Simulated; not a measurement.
# Co, r2SCAN with spin-orbit coupling: a self-consistent calculation at fixed positions

Program: an electronic-structure code (development build), plane waves with its own PAW datasets. The cell is a known structure type with other elements put in, at an estimated volume. It was generated, and needn't be a real material.

## Input

Lengths are in Å, energies in eV and positions fractional. Keys for the starting density, mixing and convergence are left out.

```yaml
crystal:
  lattice:
    - [-1.39838, 1.39838, 1.39838]
    - [1.39838, -1.39838, 1.39838]
    - [1.39838, 1.39838, -1.39838]
  atoms:
    - { symbol: Co, position: [0.0, 0.0, 0.0], spin: 3, spin_axis: [0.57735, 0.57735, -0.57735] }
kpoints:
  mp_grid: { grid: [9, 9, 9], shift: [0.0, 0.0, 0.0] }
magnetization:
  noncollinear: true
  spin_orbit: true
scf:
  occupations: { method: fermi_dirac }
hamiltonian:
  pseudopotentials: { kind: paw_fr }
  xc: r2scan
basis:
  ecutwfc: 500
```

## Result

- Free energy: -5130.1904 eV per cell, -5130.1904 eV per atom (its zero depends on the PAW datasets)
- Energy extrapolated to zero smearing: -5130.1736 eV per cell
- Valence electrons: 17
- k-points at the start of the run: 85
- Spin: spinor wavefunctions
- Total spin moment of the cell: about (1.1, 1.1, -1.1) μB

Electrons near each atom are the smooth valence density's integral over a sphere (radii in Å: Co 1.39). The spheres may overlap, only waves up to 11 Å⁻¹ are summed, and the values aren't ionic charges. The spin moments are the program's own, under a smooth weight round each atom that overlaps its neighbours', so an atom can show some of a neighbour's spin and they needn't add up to the total.

| Atom | Electrons | Spin moment (x, y, z), μB |
|---|---|---|
| Co 1 | 16.84 | 1.13, 1.13, -1.13 |

Long-wave Fourier components of the smooth valence density, as its integral over the cell times exp(-iG·r), in electrons:

| h k l | d, Å | Re | Im |
|---|---|---|---|
| 1 0 -1 | 1.978 | 9.42 | 0.00 |
| 1 -1 0 | 1.978 | 9.42 | 0.00 |
| 0 0 1 | 1.978 | 9.42 | 0.00 |
| 0 1 0 | 1.978 | 9.42 | 0.00 |
| 0 1 -1 | 1.978 | 9.42 | 0.00 |
| 1 0 0 | 1.978 | 9.42 | 0.00 |
| 1 -1 -1 | 1.398 | 6.42 | 0.00 |
| 1 1 -1 | 1.398 | 6.42 | 0.00 |
| 1 -1 1 | 1.398 | 6.42 | 0.00 |
| 1 1 -2 | 1.142 | 4.66 | 0.00 |
| 2 0 -1 | 1.142 | 4.66 | 0.00 |
| 2 -1 0 | 1.142 | 4.66 | 0.00 |
| 2 -1 -1 | 1.142 | 4.66 | 0.00 |
| 0 1 1 | 1.142 | 4.66 | 0.00 |

This state isn't known to be the ground state.
